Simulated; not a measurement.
# Ta2Se8Cu2Ba4, PBE: a self-consistent calculation at fixed positions

Program: an electronic-structure code (development build), plane waves with its own PAW datasets. The cell is a known structure type with other elements put in, then strained and with its atoms displaced. It was generated, and needn't be a real material.

## Input

Lengths are in Å, energies in eV and positions fractional. Keys for the starting density, mixing and convergence are left out.

```yaml
crystal:
  lattice:
    - [-5.473169, -0.073589, -0.138545]
    - [3.025765, -0.175695, 11.505155]
    - [2.823076, 6.744998, -0.050379]
  atoms:
    - { symbol: Ta, position: [0.610679, 0.243245, 0.250092] }
    - { symbol: Ta, position: [0.365651, 0.751854, 0.735332] }
    - { symbol: Se, position: [0.518899, 0.359011, 0.454421] }
    - { symbol: Se, position: [0.836903, 0.360977, 0.064901] }
    - { symbol: Se, position: [0.206677, 0.130565, 0.028515] }
    - { symbol: Se, position: [0.922245, 0.129415, 0.448893] }
    - { symbol: Se, position: [0.432829, 0.629699, 0.535854] }
    - { symbol: Se, position: [0.19698, 0.637308, 0.962751] }
    - { symbol: Se, position: [0.787651, 0.865744, 0.949196] }
    - { symbol: Se, position: [0.101012, 0.873438, 0.537375] }
    - { symbol: Cu, position: [0.150113, 0.248789, 0.276741] }
    - { symbol: Cu, position: [0.896721, 0.754261, 0.746909] }
    - { symbol: Ba, position: [0.401689, 0.882612, 0.249465] }
    - { symbol: Ba, position: [0.812176, 0.61743, 0.26684] }
    - { symbol: Ba, position: [0.588853, 0.115462, 0.732664] }
    - { symbol: Ba, position: [0.200501, 0.405086, 0.727714] }
kpoints:
  mp_grid: { grid: [4, 2, 3], shift: [0.0, 0.5, 0.5] }
magnetization:
  spin_polarized: false
scf:
  occupations: { method: fermi_dirac }
  lower_state_search: "off"
hamiltonian:
  pseudopotentials: { kind: paw }
  xc: pbe
basis:
  ecutwfc: 420
```

## Result

- Free energy: -100679.8907 eV per cell, -6292.4932 eV per atom (its zero depends on the PAW datasets)
- Energy extrapolated to zero smearing: -100679.7061 eV per cell
- Valence electrons: 232
- k-points at the start of the run: 12
- Spin: not polarised

Electrons near each atom are the smooth valence density's integral over a sphere (radii in Å: Ta 1.40, Se 1.40, Cu 1.40, Ba 1.40). The spheres may overlap, only waves up to 11 Å⁻¹ are summed, and the values aren't ionic charges.

| Atom | Electrons |
|---|---|
| Ta 1 | 11.72 |
| Ta 2 | 11.77 |
| Se 3 | 15.57 |
| Se 4 | 15.25 |
| Se 5 | 15.31 |
| Se 6 | 15.28 |
| Se 7 | 15.31 |
| Se 8 | 15.23 |
| Se 9 | 15.31 |
| Se 10 | 15.30 |
| Cu 11 | 19.28 |
| Cu 12 | 18.80 |
| Ba 13 | 7.39 |
| Ba 14 | 7.39 |
| Ba 15 | 7.39 |
| Ba 16 | 7.39 |

Long-wave Fourier components of the smooth valence density, as its integral over the cell times exp(-iG·r), in electrons:

| h k l | d, Å | Re | Im |
|---|---|---|---|
| 0 1 0 | 11.419 | 2.49 | 0.34 |
| 0 0 1 | 6.703 | -7.58 | -2.39 |
| 0 1 -1 | 5.877 | 62.0 | 1.22 |
| 0 2 0 | 5.710 | -63.2 | -0.81 |
| 0 1 1 | 5.688 | -59.6 | 4.73 |
| 1 -1 -1 | 5.024 | -14.9 | 1.83 |
| 1 -1 0 | 4.961 | 17.2 | -0.29 |
| 1 0 -1 | 4.953 | 18.0 | 3.69 |
| 1 0 0 | 4.835 | 18.9 | -11.8 |
| 0 2 -1 | 4.429 | 1.89 | -2.97 |
| 1 -2 -1 | 4.311 | 16.6 | -2.97 |
| 1 -2 0 | 4.309 | 15.4 | 1.28 |
| 0 2 1 | 4.268 | 0.67 | 1.63 |
| 1 1 -1 | 4.179 | -8.29 | -4.75 |

This state isn't known to be the ground state.
